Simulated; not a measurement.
# Sc2Si2Sm2, PBE: a self-consistent calculation at fixed positions

Program: an electronic-structure code (development build), plane waves with its own PAW datasets. The cell is strained, with displaced atoms. It was generated, and needn't be a real material.

## Input

Lengths are in Å, energies in eV and positions fractional. Keys for the starting density, mixing and convergence are left out.

```yaml
crystal:
  lattice:
    - [-0.002954, 4.170778, -0.003188]
    - [4.164495, -0.002954, -0.003741]
    - [2.08761, 2.089741, -7.636854]
  atoms:
    - { symbol: Sc, position: [0.467693, 0.019815, 0.998212] }
    - { symbol: Sc, position: [0.942649, 0.494873, 0.009145] }
    - { symbol: Si, position: [0.130798, 0.112408, 0.772736] }
    - { symbol: Si, position: [0.882441, 0.886989, 0.246508] }
    - { symbol: Sm, position: [0.297515, 0.339535, 0.338072] }
    - { symbol: Sm, position: [0.679891, 0.660536, 0.66538] }
kpoints:
  mp_grid: { grid: [5, 5, 3], shift: [0.0, 0.5, 0.0] }
magnetization:
  spin_polarized: false
scf:
  occupations: { method: fermi_dirac }
  lower_state_search: "off"
hamiltonian:
  pseudopotentials: { kind: paw }
  xc: pbe
basis:
  ecutwfc: 420
```

## Result

- Free energy: -22026.3123 eV per cell, -3671.0521 eV per atom (its zero depends on the PAW datasets)
- Energy extrapolated to zero smearing: -22025.4910 eV per cell
- Valence electrons: 62
- k-points at the start of the run: 38
- Spin: not polarised

Electrons near each atom are the smooth valence density's integral over a sphere (radii in Å: Sc 1.40, Si 1.40, Sm 1.40). The spheres may overlap, only waves up to 11 Å⁻¹ are summed, and the values aren't ionic charges.

| Atom | Electrons |
|---|---|
| Sc 1 | 9.80 |
| Sc 2 | 9.77 |
| Si 3 | 3.46 |
| Si 4 | 3.44 |
| Sm 5 | 13.74 |
| Sm 6 | 13.73 |

Long-wave Fourier components of the smooth valence density, as its integral over the cell times exp(-iG·r), in electrons:

| h k l | d, Å | Re | Im |
|---|---|---|---|
| 0 0 1 | 7.633 | 5.70 | -0.34 |
| 1 0 1 | 4.025 | -10.5 | -0.54 |
| 1 0 0 | 4.022 | -5.32 | 0.44 |
| 0 1 1 | 4.019 | -6.99 | -0.75 |
| 0 1 0 | 4.016 | -8.62 | -1.23 |
| 0 0 2 | 3.817 | 1.31 | 0.01 |
| 1 0 2 | 3.228 | 16.7 | 1.28 |
| 0 1 2 | 3.226 | 16.6 | -0.30 |
| 1 0 -1 | 3.223 | 15.9 | 2.88 |
| 0 1 -1 | 3.220 | 16.8 | -1.43 |
| 1 -1 0 | 2.949 | 6.98 | -2.93 |
| 1 1 1 | 2.945 | 6.91 | -1.83 |
| 1 -1 -1 | 2.751 | -21.5 | -4.89 |
| 1 -1 1 | 2.751 | -16.3 | -3.84 |

This state isn't known to be the ground state.
